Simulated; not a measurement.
# Ti2O2Cl2, r2SCAN with spin-orbit coupling: a self-consistent calculation at fixed positions

Program: an electronic-structure code (development build), plane waves with its own PAW datasets. The cell is a known structure type with other elements put in, at an estimated volume. It was generated, and needn't be a real material.

## Input

Lengths are in Å, energies in eV and positions fractional. Keys for the starting density, mixing and convergence are left out.

```yaml
crystal:
  lattice:
    - [3.637371, 0.0, 0.0]
    - [0.0, 3.349224, 0.0]
    - [0.0, 0.0, 8.192008]
  atoms:
    - { symbol: Ti, position: [0.25, 0.75, 0.1108], spin: 1, spin_axis: [0.0, 0.0, 1.0] }
    - { symbol: Ti, position: [0.75, 0.25, 0.8892], spin: 1, spin_axis: [0.0, 0.0, 1.0] }
    - { symbol: O, position: [0.25, 0.25, 0.945] }
    - { symbol: O, position: [0.75, 0.75, 0.055] }
    - { symbol: Cl, position: [0.25, 0.25, 0.328] }
    - { symbol: Cl, position: [0.75, 0.75, 0.672] }
kpoints:
  mp_grid: { grid: [5, 5, 3], shift: [0.5, 0.5, 0.5] }
magnetization:
  noncollinear: true
  spin_orbit: true
scf:
  occupations: { method: fermi_dirac, width: 0.1442 }
hamiltonian:
  pseudopotentials: { kind: paw_fr }
  xc: r2scan
basis:
  ecutwfc: 500
```

## Result

- Free energy: -8320.9122 eV per cell, -1386.8187 eV per atom (its zero depends on the PAW datasets)
- Energy extrapolated to zero smearing: -8320.8396 eV per cell
- Valence electrons: 50
- k-points at the start of the run: 18
- Spin: spinor wavefunctions
- Total spin moment of the cell: about (0.0, 0.0, 2.0) μB

Electrons near each atom are the smooth valence density's integral over a sphere (radii in Å: Ti 1.40, O 0.95, Cl 1.28). The spheres may overlap, only waves up to 11 Å⁻¹ are summed, and the values aren't ionic charges. The spin moments are the program's own, under a smooth weight round each atom that overlaps its neighbours', so an atom can show some of a neighbour's spin and they needn't add up to the total.

| Atom | Electrons | Spin moment (x, y, z), μB |
|---|---|---|
| Ti 1 | 11.61 | 0.00, 0.00, 0.79 |
| Ti 2 | 11.61 | 0.00, 0.00, 0.79 |
| O 3 | 5.88 | 0.00, 0.00, 0.16 |
| O 4 | 5.88 | 0.00, 0.00, 0.16 |
| Cl 5 | 6.27 | 0.00, 0.00, 0.03 |
| Cl 6 | 6.27 | 0.00, 0.00, 0.03 |

Long-wave Fourier components of the smooth valence density, as its integral over the cell times exp(-iG·r), in electrons:

| h k l | d, Å | Re | Im |
|---|---|---|---|
| 0 0 1 | 8.192 | 21.6 | 0.00 |
| 0 0 2 | 4.096 | 5.66 | 0.00 |
| 1 0 1 | 3.324 | -13.8 | 0.00 |
| 1 0 -1 | 3.324 | 13.8 | 0.00 |
| 0 1 1 | 3.100 | 6.03 | 0.00 |
| 0 1 -1 | 3.100 | -6.03 | 0.00 |
| 0 0 3 | 2.731 | 3.77 | 0.00 |
| 1 0 2 | 2.720 | -2.94 | 0.00 |
| 1 0 -2 | 2.720 | 2.94 | 0.00 |
| 0 1 2 | 2.593 | 22.3 | 0.00 |
| 0 1 -2 | 2.593 | -22.3 | 0.00 |
| 1 1 0 | 2.464 | -0.47 | 0.00 |
| 1 -1 0 | 2.464 | 0.47 | 0.00 |
| 1 1 1 | 2.359 | 4.04 | 0.00 |

This state isn't known to be the ground state.
